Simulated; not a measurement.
# Ni4Se2, B3LYP: a self-consistent calculation at fixed positions

Program: an electronic-structure code (development build), plane waves with its own PAW datasets. The cell is a known structure type with other elements put in, at an estimated volume. It was generated, and needn't be a real material.

## Input

Lengths are in Å, energies in eV and positions fractional. Keys for the starting density, mixing and convergence are left out.

```yaml
crystal:
  lattice:
    - [0.0, 3.545143, 3.545143]
    - [3.545143, 0.0, 3.545143]
    - [3.545143, 3.545143, 0.0]
  atoms:
    - { symbol: Ni, position: [0.625, 0.625, 0.625] }
    - { symbol: Ni, position: [0.125, 0.625, 0.625] }
    - { symbol: Ni, position: [0.625, 0.625, 0.125] }
    - { symbol: Ni, position: [0.625, 0.125, 0.625] }
    - { symbol: Se, position: [0.0, 0.0, 0.0] }
    - { symbol: Se, position: [0.25, 0.25, 0.25] }
kpoints:
  mp_grid: { grid: [3, 3, 3], shift: [0, 0, 0] }
magnetization:
  spin_polarized: false
scf:
  occupations: { method: fermi_dirac }
hamiltonian:
  pseudopotentials: { kind: paw }
  xc: b3lyp
basis:
  ecutwfc: 420
```

## Result

The hybrid ran on the mesh above. Its free energy and density were then corrected to a 5×5×5 mesh, by adding the change that a BLYP run showed between the two meshes.

- Free energy: -34336.3572 eV per cell, -5722.7262 eV per atom (its zero depends on the PAW datasets)
- Valence electrons: 104
- k-points at the start of the run: 4
- Spin: not polarised

Electrons near each atom are the smooth valence density's integral over a sphere (radii in Å: Ni 1.38, Se 1.40). The spheres may overlap, only waves up to 11 Å⁻¹ are summed, and the values aren't ionic charges.

| Atom | Electrons |
|---|---|
| Ni 1 | 17.51 |
| Ni 2 | 17.51 |
| Ni 3 | 17.51 |
| Ni 4 | 17.51 |
| Se 5 | 14.64 |
| Se 6 | 14.64 |

Long-wave Fourier components of the smooth valence density, as its integral over the cell times exp(-iG·r), in electrons:

| h k l | d, Å | Re | Im |
|---|---|---|---|
| 0 1 0 | 4.094 | -9.04 | 9.04 |
| 1 0 0 | 4.094 | -9.04 | 9.04 |
| 0 0 1 | 4.094 | -9.04 | 9.04 |
| 1 1 1 | 4.094 | -9.04 | -9.04 |
| 1 -1 0 | 2.507 | 19.1 | 0.00 |
| 0 1 -1 | 2.507 | 19.1 | 0.00 |
| 1 0 -1 | 2.507 | 19.1 | 0.00 |
| 1 2 1 | 2.507 | 19.1 | 0.00 |
| 2 1 1 | 2.507 | 19.1 | 0.00 |
| 1 1 2 | 2.507 | 19.1 | 0.00 |
| 0 2 1 | 2.138 | 24.0 | 24.0 |
| 1 2 0 | 2.138 | 24.0 | 24.0 |
| 1 -1 1 | 2.138 | 24.0 | -24.0 |
| 1 -1 -1 | 2.138 | 24.0 | 24.0 |

This state isn't known to be the ground state.
